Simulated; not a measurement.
# Ag4Lu, a composed functional: a self-consistent calculation at fixed positions

Program: an electronic-structure code (development build), plane waves with its own PAW datasets. The cell is a crystal's, with a point defect. It was generated, and needn't be a real material.

## Input

Lengths are in Å, energies in eV and positions fractional. Keys for the starting density, mixing and convergence are left out.

```yaml
crystal:
  lattice:
    - [0.030628, 0.007167, 4.147057]
    - [3.355723, -3.272243, 2.092345]
    - [3.47581, 3.422959, -2.043217]
  atoms:
    - { symbol: Ag, position: [0.426053, 0.814619, 0.609727] }
    - { symbol: Ag, position: [0.151206, 0.388958, 0.763012] }
    - { symbol: Lu, position: [0.598046, 0.20574, 0.351062] }
    - { symbol: Ag, position: [0.811257, 0.691196, 0.168454] }
    - { symbol: Ag, position: [0.967684, 0.00333, 0.962922] }
kpoints:
  mp_grid: { grid: [3, 2, 2], shift: [0, 0, 0] }
magnetization:
  spin_polarized: false
scf:
  occupations: { method: cold, width: 0.0182 }
hamiltonian:
  pseudopotentials: { kind: paw }
  xc: { exchange: pbe, correlation: pbe, exx: { coeff: 0.353 } }
basis:
  ecutwfc: 420
```

## Result

The hybrid ran on the mesh above. Its free energy and density were then corrected to a 5×4×4 mesh, by adding the change that a PBE run showed between the two meshes.

- Free energy: -45106.3115 eV per cell, -9021.2623 eV per atom (its zero depends on the PAW datasets)
- Valence electrons: 101
- k-points at the start of the run: 8
- Spin: not polarised

Electrons near each atom are the smooth valence density's integral over a sphere (radii in Å: Ag 1.40, Lu 1.40). The spheres may overlap, only waves up to 11 Å⁻¹ are summed, and the values aren't ionic charges.

| Atom | Electrons |
|---|---|
| Ag 1 | 18.19 |
| Ag 2 | 18.16 |
| Lu 3 | 22.82 |
| Ag 4 | 18.28 |
| Ag 5 | 18.27 |

Long-wave Fourier components of the smooth valence density, as its integral over the cell times exp(-iG·r), in electrons:

| h k l | d, Å | Re | Im |
|---|---|---|---|
| 0 0 1 | 4.891 | -0.05 | -0.98 |
| 0 1 0 | 4.678 | 9.99 | -1.11 |
| 1 1 0 | 3.567 | -6.88 | 9.82 |
| 1 0 0 | 3.530 | -0.52 | 8.89 |
| 1 0 -1 | 3.522 | 0.59 | -4.24 |
| 1 1 -1 | 3.521 | -18.0 | 5.86 |
| 0 1 1 | 3.413 | 0.83 | 2.30 |
| 0 1 -1 | 3.349 | 5.00 | 9.48 |
| 1 1 1 | 2.499 | 16.2 | -0.21 |
| 1 0 1 | 2.474 | 54.3 | 13.8 |
| 1 0 -2 | 2.464 | 7.11 | 1.98 |
| 1 1 -2 | 2.452 | 48.7 | -23.4 |
| 0 0 2 | 2.445 | -8.91 | 1.38 |
| 1 2 0 | 2.437 | 48.3 | -8.12 |

This state isn't known to be the ground state.
